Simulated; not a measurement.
# La4Zn4As6, PBE: a self-consistent calculation at fixed positions

Program: an electronic-structure code (development build), plane waves with its own PAW datasets. The cell is a known structure type with other elements put in, at an estimated volume. It was generated, and needn't be a real material.

## Input

Lengths are in Å, energies in eV and positions fractional. Keys for the starting density, mixing and convergence are left out.

```yaml
crystal:
  lattice:
    - [0.0, 4.280847, 0.0]
    - [8.064693, -2.140423, 0.0]
    - [-0.956475, 2.140423, -9.597447]
  atoms:
    - { symbol: La, position: [0.26674, 0.86919, 0.33571] }
    - { symbol: La, position: [0.73326, 0.13081, 0.66429] }
    - { symbol: La, position: [0.39395, 0.73768, 0.94978] }
    - { symbol: La, position: [0.60605, 0.26232, 0.05022] }
    - { symbol: Zn, position: [0.04012, 0.76594, 0.6857] }
    - { symbol: Zn, position: [0.95988, 0.23406, 0.3143] }
    - { symbol: Zn, position: [0.41019, 0.47324, 0.65286] }
    - { symbol: Zn, position: [0.58981, 0.52676, 0.34714] }
    - { symbol: As, position: [0.07743, 0.02999, 0.87513] }
    - { symbol: As, position: [0.92257, 0.97001, 0.12487] }
    - { symbol: As, position: [0.15341, 0.50649, 0.19967] }
    - { symbol: As, position: [0.84659, 0.49351, 0.80033] }
    - { symbol: As, position: [0.38709, 0.2341, 0.45992] }
    - { symbol: As, position: [0.61291, 0.7659, 0.54008] }
kpoints:
  mp_grid: { grid: [5, 3, 2], shift: [0.0, 0.5, 0.5] }
magnetization:
  spin_polarized: false
scf:
  occupations: { method: fermi_dirac }
  lower_state_search: "off"
hamiltonian:
  pseudopotentials: { kind: paw }
  xc: pbe
basis:
  ecutwfc: 420
```

## Result

- Free energy: -67425.0609 eV per cell, -4816.0758 eV per atom (its zero depends on the PAW datasets)
- Energy extrapolated to zero smearing: -67424.9404 eV per cell
- Valence electrons: 182
- k-points at the start of the run: 15
- Spin: not polarised

Electrons near each atom are the smooth valence density's integral over a sphere (radii in Å: La 1.40, Zn 1.40, As 1.40). The spheres may overlap, only waves up to 11 Å⁻¹ are summed, and the values aren't ionic charges.

| Atom | Electrons |
|---|---|
| La 1 | 8.26 |
| La 2 | 8.26 |
| La 3 | 8.22 |
| La 4 | 8.22 |
| Zn 5 | 11.30 |
| Zn 6 | 11.30 |
| Zn 7 | 11.28 |
| Zn 8 | 11.28 |
| As 9 | 14.15 |
| As 10 | 14.15 |
| As 11 | 14.21 |
| As 12 | 14.21 |
| As 13 | 14.22 |
| As 14 | 14.22 |

Long-wave Fourier components of the smooth valence density, as its integral over the cell times exp(-iG·r), in electrons:

| h k l | d, Å | Re | Im |
|---|---|---|---|
| 0 0 1 | 9.597 | -12.2 | 0.00 |
| 0 1 0 | 8.025 | -6.39 | 0.00 |
| 0 1 -1 | 6.481 | 25.7 | 0.00 |
| 0 1 1 | 5.876 | -1.40 | 0.00 |
| 0 0 2 | 4.799 | -14.7 | 0.00 |
| 0 1 -2 | 4.311 | 10.0 | 0.00 |
| 1 0 0 | 4.065 | 8.20 | 0.00 |
| 1 -1 1 | 4.065 | 8.20 | 0.00 |
| 1 0 1 | 4.022 | 20.5 | 0.00 |
| 1 -1 0 | 4.022 | 20.5 | 0.00 |
| 0 2 0 | 4.013 | 9.17 | 0.00 |
| 0 1 2 | 3.950 | 34.2 | 0.00 |
| 0 2 -1 | 3.840 | 26.5 | 0.00 |
| 0 2 1 | 3.578 | 34.7 | 0.00 |

This state isn't known to be the ground state.
